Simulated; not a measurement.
# O6Cu3LuBa2, r2SCAN +U: a self-consistent calculation at fixed positions

Program: an electronic-structure code (development build), plane waves with its own PAW datasets. The cell is strained, with displaced atoms. It was generated, and needn't be a real material.

## Input

Lengths are in Å, energies in eV and positions fractional. Keys for the starting density, mixing and convergence are left out.

```yaml
crystal:
  lattice:
    - [3.841998, 0.00655, -0.000516]
    - [0.00655, 3.981214, -0.049569]
    - [-0.001592, -0.152854, 12.278679]
  atoms:
    - { symbol: O, position: [0.991937, 0.017413, 0.150407] }
    - { symbol: O, position: [0.000952, 0.996466, 0.848444] }
    - { symbol: Cu, position: [0.018317, 0.978535, 0.367152] }
    - { symbol: Cu, position: [0.976025, 0.998618, 0.634354] }
    - { symbol: Lu, position: [0.512016, 0.506126, 0.499309] }
    - { symbol: Ba, position: [0.508179, 0.509542, 0.198807] }
    - { symbol: Ba, position: [0.489151, 0.496212, 0.805711] }
    - { symbol: Cu, position: [0.994256, 0.008367, 0.999519] }
    - { symbol: O, position: [0.990485, 0.506905, 0.383053] }
    - { symbol: O, position: [0.475932, 0.000261, 0.386946] }
    - { symbol: O, position: [0.996844, 0.506103, 0.619881] }
    - { symbol: O, position: [0.531156, 0.997342, 0.618938] }
kpoints:
  mp_grid: { grid: [5, 5, 2], shift: [0.0, 0.0, 0.5] }
magnetization:
  spin_polarized: false
scf:
  occupations: { method: fermi_dirac }
  lower_state_search: "off"
hamiltonian:
  pseudopotentials: { kind: paw }
  xc: r2scan
  hubbard:
    projectors: all-electron-ortho-atomic
    sites:
      - { species: Lu, l: f, u_eff: 4.35 }
      - { species: O, l: p, u_eff: 6.15 }
basis:
  ecutwfc: 500
```

## Result

- Free energy: -49974.8460 eV per cell, -4164.5705 eV per atom (its zero depends on the PAW datasets)
- Energy extrapolated to zero smearing: -49974.8130 eV per cell
- Valence electrons: 138
- k-points at the start of the run: 25
- Spin: not polarised

Electrons near each atom are the smooth valence density's integral over a sphere (radii in Å: O 0.95, Cu 1.40, Lu 1.40, Ba 1.40). The spheres may overlap, only waves up to 11 Å⁻¹ are summed, and the values aren't ionic charges.

| Atom | Electrons |
|---|---|
| O 1 | 5.71 |
| O 2 | 5.72 |
| Cu 3 | 19.18 |
| Cu 4 | 19.26 |
| Lu 5 | 22.70 |
| Ba 6 | 7.34 |
| Ba 7 | 7.34 |
| Cu 8 | 18.92 |
| O 9 | 5.79 |
| O 10 | 5.82 |
| O 11 | 5.77 |
| O 12 | 5.84 |

Eigenvalues of the Hubbard occupation matrices (for one spin):

- O 1 2p: 0.85 0.94 0.94
- O 2 2p: 0.85 0.94 0.94
- Lu 5 4f: 1.00 1.00 1.00 1.00 1.00 1.00 1.00
- O 9 2p: 0.80 0.91 0.92
- O 10 2p: 0.80 0.91 0.92
- O 11 2p: 0.79 0.91 0.92
- O 12 2p: 0.79 0.92 0.92

Long-wave Fourier components of the smooth valence density, as its integral over the cell times exp(-iG·r), in electrons:

| h k l | d, Å | Re | Im |
|---|---|---|---|
| 0 0 1 | 12.276 | -35.0 | 0.26 |
| 0 0 2 | 6.138 | 22.9 | 0.57 |
| 0 0 3 | 4.092 | 15.8 | -0.74 |
| 0 1 0 | 3.980 | 28.7 | 2.43 |
| 1 0 0 | 3.842 | 28.8 | 3.39 |
| 0 1 -1 | 3.814 | 15.7 | -4.17 |
| 0 1 1 | 3.759 | 18.1 | -3.19 |
| 1 0 -1 | 3.667 | 20.3 | -1.75 |
| 1 0 1 | 3.666 | 13.6 | -1.37 |
| 0 1 -2 | 3.378 | -0.34 | 0.11 |
| 0 1 2 | 3.302 | -4.89 | -0.63 |
| 1 0 -2 | 3.257 | -9.19 | 1.93 |
| 1 0 2 | 3.256 | 2.70 | 1.61 |
| 0 0 4 | 3.069 | -20.6 | 1.82 |

This state isn't known to be the ground state.
